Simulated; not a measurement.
# Ca3Ga3Mg3, PBE: a self-consistent calculation at fixed positions

Program: an electronic-structure code (development build), plane waves with its own PAW datasets. The cell is a known structure type with other elements put in, then strained and with its atoms displaced. It was generated, and needn't be a real material.

## Input

Lengths are in Å, energies in eV and positions fractional. Keys for the starting density, mixing and convergence are left out.

```yaml
crystal:
  lattice:
    - [3.363271, 6.131987, 0.189216]
    - [-3.697138, 6.324745, 0.186705]
    - [0.001527, 0.131989, 4.458949]
  atoms:
    - { symbol: Ca, position: [0.575777, 0.417504, 0.51504] }
    - { symbol: Ca, position: [0.431555, 0.990913, 0.506916] }
    - { symbol: Ca, position: [0.999706, 0.578452, 0.499977] }
    - { symbol: Ga, position: [0.329196, 0.339108, 0.992651] }
    - { symbol: Ga, position: [0.6677, 0.669221, 0.999782] }
    - { symbol: Ga, position: [0.009235, 0.993622, 0.499643] }
    - { symbol: Mg, position: [0.243932, 0.756899, 0.013517] }
    - { symbol: Mg, position: [0.774787, 0.984164, 0.988742] }
    - { symbol: Mg, position: [0.994074, 0.24278, 0.999061] }
kpoints:
  mp_grid: { grid: [3, 3, 4], shift: [0.0, 0.5, 0.0] }
magnetization:
  spin_polarized: false
scf:
  occupations: { method: fermi_dirac, width: 0.0104 }
  lower_state_search: "off"
hamiltonian:
  pseudopotentials: { kind: paw }
  xc: pbe
basis:
  ecutwfc: 420
```

## Result

- Free energy: -22573.4426 eV per cell, -2508.1603 eV per atom (its zero depends on the PAW datasets)
- Energy extrapolated to zero smearing: -22573.4412 eV per cell
- Valence electrons: 99
- k-points at the start of the run: 19
- Spin: not polarised

Electrons near each atom are the smooth valence density's integral over a sphere (radii in Å: Ca 1.40, Ga 1.40, Mg 1.40). The spheres may overlap, only waves up to 11 Å⁻¹ are summed, and the values aren't ionic charges.

| Atom | Electrons |
|---|---|
| Ca 1 | 8.53 |
| Ca 2 | 8.52 |
| Ca 3 | 8.54 |
| Ga 4 | 12.04 |
| Ga 5 | 12.09 |
| Ga 6 | 12.12 |
| Mg 7 | 9.06 |
| Mg 8 | 9.05 |
| Mg 9 | 9.00 |

Long-wave Fourier components of the smooth valence density, as its integral over the cell times exp(-iG·r), in electrons:

| h k l | d, Å | Re | Im |
|---|---|---|---|
| 0 1 0 | 6.281 | 3.20 | 1.99 |
| 1 1 0 | 6.213 | 3.66 | 0.34 |
| 1 0 0 | 5.996 | 4.31 | -0.20 |
| 0 0 1 | 4.453 | 13.7 | 1.45 |
| 1 1 1 | 3.726 | -7.34 | -0.52 |
| 0 1 1 | 3.681 | -5.84 | 0.37 |
| 1 2 0 | 3.659 | 15.2 | 1.52 |
| 1 0 1 | 3.630 | -6.45 | -0.50 |
| 0 1 -1 | 3.587 | -8.38 | 0.41 |
| 1 -1 0 | 3.526 | 16.1 | 3.42 |
| 1 0 -1 | 3.522 | -4.47 | 1.38 |
| 1 1 -1 | 3.521 | -5.59 | 0.52 |
| 2 1 0 | 3.490 | 15.9 | -3.72 |
| 0 2 0 | 3.141 | 4.93 | 3.44 |

This state isn't known to be the ground state.
